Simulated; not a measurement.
# O4BiIEr, PBE: a self-consistent calculation at fixed positions

Program: an electronic-structure code (development build), plane waves with its own PAW datasets. The cell is a crystal's, with a point defect. It was generated, and needn't be a real material.

## Input

Lengths are in Å, energies in eV and positions fractional. Keys for the starting density, mixing and convergence are left out.

```yaml
crystal:
  lattice:
    - [3.916905, 0.06078, 0.05295]
    - [0.06078, 4.001109, 0.021674]
    - [0.130061, 0.053237, 9.843012]
  atoms:
    - { symbol: O, position: [0.961329, 0.455228, 0.146303] }
    - { symbol: O, position: [0.475078, 0.022169, 0.13074] }
    - { symbol: O, position: [0.987448, 0.492963, 0.8839] }
    - { symbol: O, position: [0.561328, 0.945517, 0.855496] }
    - { symbol: Bi, position: [0.489043, 0.4777, 0.265904] }
    - { symbol: I, position: [0.976524, 0.955307, 0.510278] }
    - { symbol: Er, position: [0.991491, 0.978981, 0.00639] }
kpoints:
  mp_grid: { grid: [5, 5, 2], shift: [0.5, 0.0, 0.5] }
magnetization:
  spin_polarized: false
scf:
  occupations: { method: fermi_dirac }
  lower_state_search: "off"
hamiltonian:
  pseudopotentials: { kind: paw }
  xc: pbe
basis:
  ecutwfc: 420
```

## Result

- Free energy: -34262.1441 eV per cell, -4894.5920 eV per atom (its zero depends on the PAW datasets)
- Energy extrapolated to zero smearing: -34261.8451 eV per cell
- Valence electrons: 78
- k-points at the start of the run: 25
- Spin: not polarised

Electrons near each atom are the smooth valence density's integral over a sphere (radii in Å: O 0.95, Bi 1.40, I 1.40, Er 1.40). The spheres may overlap, only waves up to 11 Å⁻¹ are summed, and the values aren't ionic charges.

| Atom | Electrons |
|---|---|
| O 1 | 5.62 |
| O 2 | 5.61 |
| O 3 | 5.32 |
| O 4 | 5.27 |
| Bi 5 | 12.62 |
| I 6 | 14.95 |
| Er 7 | 19.96 |

Long-wave Fourier components of the smooth valence density, as its integral over the cell times exp(-iG·r), in electrons:

| h k l | d, Å | Re | Im |
|---|---|---|---|
| 0 0 1 | 9.840 | 19.0 | -13.9 |
| 0 0 2 | 4.920 | 18.0 | -1.05 |
| 0 1 0 | 3.999 | 18.5 | 3.59 |
| 1 0 0 | 3.914 | 19.2 | 4.73 |
| 0 1 1 | 3.718 | 1.18 | 8.38 |
| 0 1 -1 | 3.692 | 9.55 | -11.3 |
| 1 0 1 | 3.671 | 3.88 | 9.61 |
| 1 0 -1 | 3.605 | 7.96 | -7.76 |
| 0 0 3 | 3.280 | -7.88 | 9.09 |
| 0 1 2 | 3.119 | 29.4 | 1.15 |
| 1 0 2 | 3.103 | 32.2 | -1.19 |
| 0 1 -2 | 3.088 | 33.9 | 10.6 |
| 1 0 -2 | 3.025 | 34.0 | 5.63 |
| 1 1 0 | 2.841 | 13.2 | 5.52 |

This state isn't known to be the ground state.
